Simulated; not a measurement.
# Ir9Ho3, PBE: a self-consistent calculation at fixed positions

Program: an electronic-structure code (development build), plane waves with its own PAW datasets. The cell is disordered. It was generated, and needn't be a real material.

## Input

Lengths are in Å, energies in eV and positions fractional. Keys for the starting density, mixing and convergence are left out.

```yaml
crystal:
  lattice:
    - [6.907336, -0.470468, 0.220783]
    - [-0.593229, 5.313907, 0.262257]
    - [0.425199, 0.454857, 6.028103]
  atoms:
    - { symbol: Ir, position: [0.860195, 0.337131, 0.907579] }
    - { symbol: Ho, position: [0.342789, 0.213552, 0.582501] }
    - { symbol: Ir, position: [0.304855, 0.17037, 0.133611] }
    - { symbol: Ir, position: [0.651488, 0.610813, 0.087018] }
    - { symbol: Ir, position: [0.36213, 0.579229, 0.872358] }
    - { symbol: Ir, position: [0.559403, 0.008445, 0.898871] }
    - { symbol: Ir, position: [0.994372, 0.075935, 0.39861] }
    - { symbol: Ir, position: [0.740315, 0.348963, 0.415599] }
    - { symbol: Ir, position: [0.894053, 0.908745, 0.801733] }
    - { symbol: Ir, position: [0.10999, 0.598769, 0.607397] }
    - { symbol: Ho, position: [0.057566, 0.682229, 0.157589] }
    - { symbol: Ho, position: [0.602706, 0.819206, 0.484138] }
kpoints:
  mp_grid: { grid: [3, 4, 3], shift: [0.0, 0.5, 0.0] }
magnetization:
  spin_polarized: false
scf:
  occupations: { method: fermi_dirac }
  lower_state_search: "off"
hamiltonian:
  pseudopotentials: { kind: paw }
  xc: pbe
basis:
  ecutwfc: 420
```

## Result

- Free energy: -141365.9059 eV per cell, -11780.4922 eV per atom (its zero depends on the PAW datasets)
- Energy extrapolated to zero smearing: -141364.8947 eV per cell
- Valence electrons: 216
- k-points at the start of the run: 18
- Spin: not polarised

Electrons near each atom are the smooth valence density's integral over a sphere (radii in Å: Ir 1.40, Ho 1.40). The spheres may overlap, only waves up to 11 Å⁻¹ are summed, and the values aren't ionic charges.

| Atom | Electrons |
|---|---|
| Ir 1 | 16.14 |
| Ho 2 | 19.25 |
| Ir 3 | 16.10 |
| Ir 4 | 16.38 |
| Ir 5 | 16.34 |
| Ir 6 | 16.36 |
| Ir 7 | 16.20 |
| Ir 8 | 16.12 |
| Ir 9 | 16.29 |
| Ir 10 | 16.04 |
| Ho 11 | 19.31 |
| Ho 12 | 19.24 |

Long-wave Fourier components of the smooth valence density, as its integral over the cell times exp(-iG·r), in electrons:

| h k l | d, Å | Re | Im |
|---|---|---|---|
| 1 0 0 | 6.769 | 1.87 | 7.99 |
| 0 0 1 | 5.976 | 1.20 | 7.58 |
| 0 1 0 | 5.221 | -0.82 | 3.49 |
| 1 0 1 | 4.772 | -0.32 | -6.80 |
| 1 -1 0 | 4.575 | 3.10 | -1.63 |
| 1 0 -1 | 4.236 | -5.13 | 11.5 |
| 0 1 1 | 4.225 | -12.5 | 15.3 |
| 1 1 0 | 3.800 | -16.2 | 9.22 |
| 1 -1 -1 | 3.701 | 15.7 | 0.97 |
| 0 1 -1 | 3.692 | -11.8 | 7.06 |
| 1 -1 1 | 3.568 | -30.8 | -12.2 |
| 1 1 1 | 3.478 | -15.0 | -0.35 |
| 2 0 0 | 3.385 | 6.08 | -0.24 |
| 2 -1 0 | 3.123 | -27.7 | -21.1 |

This state isn't known to be the ground state.
